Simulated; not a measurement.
# Tb2Cs2S5SeZn2, a composed functional: a self-consistent calculation at fixed positions

Program: an electronic-structure code (development build), plane waves with its own PAW datasets. The cell is a crystal's, with a point defect. It was generated, and needn't be a real material.

## Input

Lengths are in Å, energies in eV and positions fractional. Keys for the starting density, mixing and convergence are left out.

```yaml
crystal:
  lattice:
    - [4.157413, -0.017919, 0.012499]
    - [2.113033, -7.836203, -0.118385]
    - [-0.032999, -0.17177, -10.858629]
  atoms:
    - { symbol: Tb, position: [0.005488, 0.010221, 0.988538] }
    - { symbol: Tb, position: [0.004589, 0.986119, 0.496548] }
    - { symbol: Cs, position: [0.643501, 0.512334, 0.735532] }
    - { symbol: Cs, position: [0.266426, 0.489917, 0.271186] }
    - { symbol: S, position: [0.349379, 0.22788, 0.945768] }
    - { symbol: S, position: [0.593645, 0.727723, 0.43762] }
    - { symbol: Se, position: [0.714488, 0.750495, 0.062464] }
    - { symbol: S, position: [0.417867, 0.238596, 0.569421] }
    - { symbol: S, position: [0.025932, 0.902119, 0.768715] }
    - { symbol: S, position: [0.929352, 0.125898, 0.261089] }
    - { symbol: Zn, position: [0.434445, 0.084703, 0.737549] }
    - { symbol: Zn, position: [0.555205, 0.920784, 0.241325] }
kpoints:
  mp_grid: { grid: [5, 3, 2], shift: [0.0, 0.0, 0.0] }
magnetization:
  spin_polarized: false
scf:
  occupations: { method: fermi_dirac }
  lower_state_search: "off"
hamiltonian:
  pseudopotentials: { kind: paw }
  xc: { exchange: { rpbe: 0.31, slater: 0.69 }, correlation: lyp }
basis:
  ecutwfc: 420
```

## Result

- Free energy: -46743.8111 eV per cell, -3895.3176 eV per atom (its zero depends on the PAW datasets)
- Energy extrapolated to zero smearing: -46742.9428 eV per cell
- Valence electrons: 126
- k-points at the start of the run: 16
- Spin: not polarised

Electrons near each atom are the smooth valence density's integral over a sphere (radii in Å: Tb 1.40, Cs 1.40, S 1.32, Se 1.40, Zn 1.40). The spheres may overlap, only waves up to 11 Å⁻¹ are summed, and the values aren't ionic charges.

| Atom | Electrons |
|---|---|
| Tb 1 | 16.86 |
| Tb 2 | 16.71 |
| Cs 3 | 6.66 |
| Cs 4 | 6.67 |
| S 5 | 5.25 |
| S 6 | 5.20 |
| Se 7 | 14.99 |
| S 8 | 5.32 |
| S 9 | 5.32 |
| S 10 | 5.21 |
| Zn 11 | 11.36 |
| Zn 12 | 11.13 |

Long-wave Fourier components of the smooth valence density, as its integral over the cell times exp(-iG·r), in electrons:

| h k l | d, Å | Re | Im |
|---|---|---|---|
| 0 0 1 | 10.854 | 7.42 | -2.94 |
| 0 1 0 | 7.824 | 47.7 | 9.10 |
| 0 1 1 | 6.445 | 17.3 | 9.34 |
| 0 1 -1 | 6.253 | -12.1 | 5.65 |
| 0 0 2 | 5.427 | 9.45 | -4.76 |
| 0 1 2 | 4.527 | 21.9 | 8.53 |
| 0 1 -2 | 4.394 | 10.2 | 6.59 |
| 1 1 0 | 4.027 | -1.03 | -0.92 |
| 1 0 0 | 4.009 | 2.23 | 8.12 |
| 0 2 0 | 3.912 | 23.4 | -2.60 |
| 1 0 -1 | 3.778 | -6.74 | 9.51 |
| 1 1 1 | 3.778 | -12.3 | 3.22 |
| 1 1 -1 | 3.773 | -9.42 | -8.89 |
| 1 0 1 | 3.744 | 10.3 | 7.73 |

This state isn't known to be the ground state.
